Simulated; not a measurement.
# Ir4Au8, r2SCAN with spin-orbit coupling: a self-consistent calculation at fixed positions

Program: an electronic-structure code (development build), plane waves with its own PAW datasets. The cell is a known structure type with other elements put in, at an estimated volume. It was generated, and needn't be a real material.

## Input

Lengths are in Å, energies in eV and positions fractional. Keys for the starting density, mixing and convergence are left out.

```yaml
crystal:
  lattice:
    - [5.867332, 0.0, 0.0]
    - [0.0, 5.883611, 0.0]
    - [-2.350722, 0.0, 5.48545]
  atoms:
    - { symbol: Ir, position: [0.282, 0.0, 0.293] }
    - { symbol: Ir, position: [0.718, 0.5, 0.207] }
    - { symbol: Ir, position: [0.718, 0.0, 0.707] }
    - { symbol: Ir, position: [0.282, 0.5, 0.793] }
    - { symbol: Au, position: [0.338, 0.366, 0.182] }
    - { symbol: Au, position: [0.662, 0.866, 0.318] }
    - { symbol: Au, position: [0.662, 0.634, 0.818] }
    - { symbol: Au, position: [0.338, 0.134, 0.682] }
    - { symbol: Au, position: [0.151, 0.625, 0.37] }
    - { symbol: Au, position: [0.849, 0.125, 0.13] }
    - { symbol: Au, position: [0.849, 0.375, 0.63] }
    - { symbol: Au, position: [0.151, 0.875, 0.87] }
kpoints:
  mp_grid: { grid: [4, 3, 4], shift: [0.5, 0.5, 0.0] }
magnetization:
  noncollinear: true
  spin_orbit: true
scf:
  occupations: { method: gaussian, width: 0.2814 }
hamiltonian:
  pseudopotentials: { kind: paw_fr }
  xc: r2scan
basis:
  ecutwfc: 500
```

## Result

- Free energy: -152783.2622 eV per cell, -12731.9385 eV per atom (its zero depends on the PAW datasets)
- Energy extrapolated to zero smearing: -152783.0711 eV per cell
- Valence electrons: 220
- k-points at the start of the run: 16
- Spin: spinor wavefunctions, with every site's spin moment under 0.01 μB

Electrons near each atom are the smooth valence density's integral over a sphere (radii in Å: Ir 1.40, Au 1.40). The spheres may overlap, only waves up to 11 Å⁻¹ are summed, and the values aren't ionic charges.

| Atom | Electrons |
|---|---|
| Ir 1 | 16.90 |
| Ir 2 | 16.90 |
| Ir 3 | 16.90 |
| Ir 4 | 16.90 |
| Au 5 | 18.66 |
| Au 6 | 18.66 |
| Au 7 | 18.66 |
| Au 8 | 18.66 |
| Au 9 | 18.38 |
| Au 10 | 18.38 |
| Au 11 | 18.38 |
| Au 12 | 18.38 |

Long-wave Fourier components of the smooth valence density, as its integral over the cell times exp(-iG·r), in electrons:

| h k l | d, Å | Re | Im |
|---|---|---|---|
| 1 0 0 | 5.393 | -7.64 | 0.00 |
| 0 1 1 | 4.012 | -1.42 | 0.00 |
| 0 1 -1 | 4.012 | -1.42 | 0.00 |
| 1 1 0 | 3.976 | -3.39 | 0.00 |
| 1 -1 0 | 3.976 | 3.39 | 0.00 |
| 1 1 -1 | 3.783 | 19.9 | 0.00 |
| 1 -1 -1 | 3.783 | 19.9 | 0.00 |
| 1 0 -2 | 2.961 | -6.63 | 0.00 |
| 0 2 0 | 2.942 | 34.0 | 0.00 |
| 1 1 1 | 2.850 | 27.0 | 0.00 |
| 1 -1 1 | 2.850 | 27.0 | 0.00 |
| 0 0 2 | 2.743 | -61.9 | 0.00 |
| 2 0 0 | 2.696 | -65.2 | 0.00 |
| 1 1 -2 | 2.645 | 20.5 | 0.00 |

This state isn't known to be the ground state.
